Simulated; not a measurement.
# Nd2Ag4In2, PBE: a self-consistent calculation at fixed positions

Program: an electronic-structure code (development build), plane waves with its own PAW datasets. The cell is strained, with displaced atoms. It was generated, and needn't be a real material.

## Input

Lengths are in Å, energies in eV and positions fractional. Keys for the starting density, mixing and convergence are left out.

```yaml
crystal:
  lattice:
    - [-3.346001, 7.380877, 3.600261]
    - [3.337014, 0.031773, 3.527728]
    - [3.422135, 3.75518, -0.053348]
  atoms:
    - { symbol: Nd, position: [0.247858, 0.755416, 0.48773] }
    - { symbol: Nd, position: [0.751794, 0.233262, 0.508784] }
    - { symbol: Ag, position: [0.123247, 0.36668, 0.25294] }
    - { symbol: Ag, position: [0.617197, 0.880509, 0.243698] }
    - { symbol: Ag, position: [0.377989, 0.119926, 0.747507] }
    - { symbol: Ag, position: [0.867968, 0.640206, 0.757876] }
    - { symbol: In, position: [0.004412, 0.01784, 0.987599] }
    - { symbol: In, position: [0.502584, 0.510282, 0.982582] }
kpoints:
  mp_grid: { grid: [3, 4, 4], shift: [0.5, 0.5, 0.0] }
magnetization:
  spin_polarized: false
scf:
  occupations: { method: fermi_dirac }
  lower_state_search: "off"
hamiltonian:
  pseudopotentials: { kind: paw }
  xc: pbe
basis:
  ecutwfc: 420
```

## Result

- Free energy: -56219.0869 eV per cell, -7027.3859 eV per atom (its zero depends on the PAW datasets)
- Energy extrapolated to zero smearing: -56218.4446 eV per cell
- Valence electrons: 130
- k-points at the start of the run: 24
- Spin: not polarised

Electrons near each atom are the smooth valence density's integral over a sphere (radii in Å: Nd 1.40, Ag 1.40, In 1.40). The spheres may overlap, only waves up to 11 Å⁻¹ are summed, and the values aren't ionic charges.

| Atom | Electrons |
|---|---|
| Nd 1 | 11.55 |
| Nd 2 | 11.55 |
| Ag 3 | 18.10 |
| Ag 4 | 18.09 |
| Ag 5 | 18.10 |
| Ag 6 | 18.11 |
| In 7 | 11.44 |
| In 8 | 11.45 |

Long-wave Fourier components of the smooth valence density, as its integral over the cell times exp(-iG·r), in electrons:

| h k l | d, Å | Re | Im |
|---|---|---|---|
| 1 0 0 | 8.193 | -0.97 | 0.15 |
| 1 0 1 | 4.468 | -2.56 | 0.60 |
| 0 1 0 | 4.264 | 3.64 | -0.01 |
| 0 0 1 | 4.171 | 1.77 | 1.59 |
| 0 1 1 | 4.123 | -2.32 | 1.09 |
| 2 0 0 | 4.096 | 2.09 | -0.86 |
| 1 1 1 | 4.085 | -1.51 | -1.12 |
| 1 -1 0 | 4.035 | 1.84 | 1.96 |
| 2 0 1 | 3.714 | -23.3 | -1.18 |
| 1 1 0 | 3.572 | -23.4 | -1.88 |
| 1 -1 -1 | 3.380 | -22.9 | -3.10 |
| 2 1 1 | 3.318 | -0.51 | -1.89 |
| 1 0 -1 | 3.250 | 1.77 | 1.59 |
| 2 -1 0 | 3.201 | 2.48 | 1.30 |

This state isn't known to be the ground state.
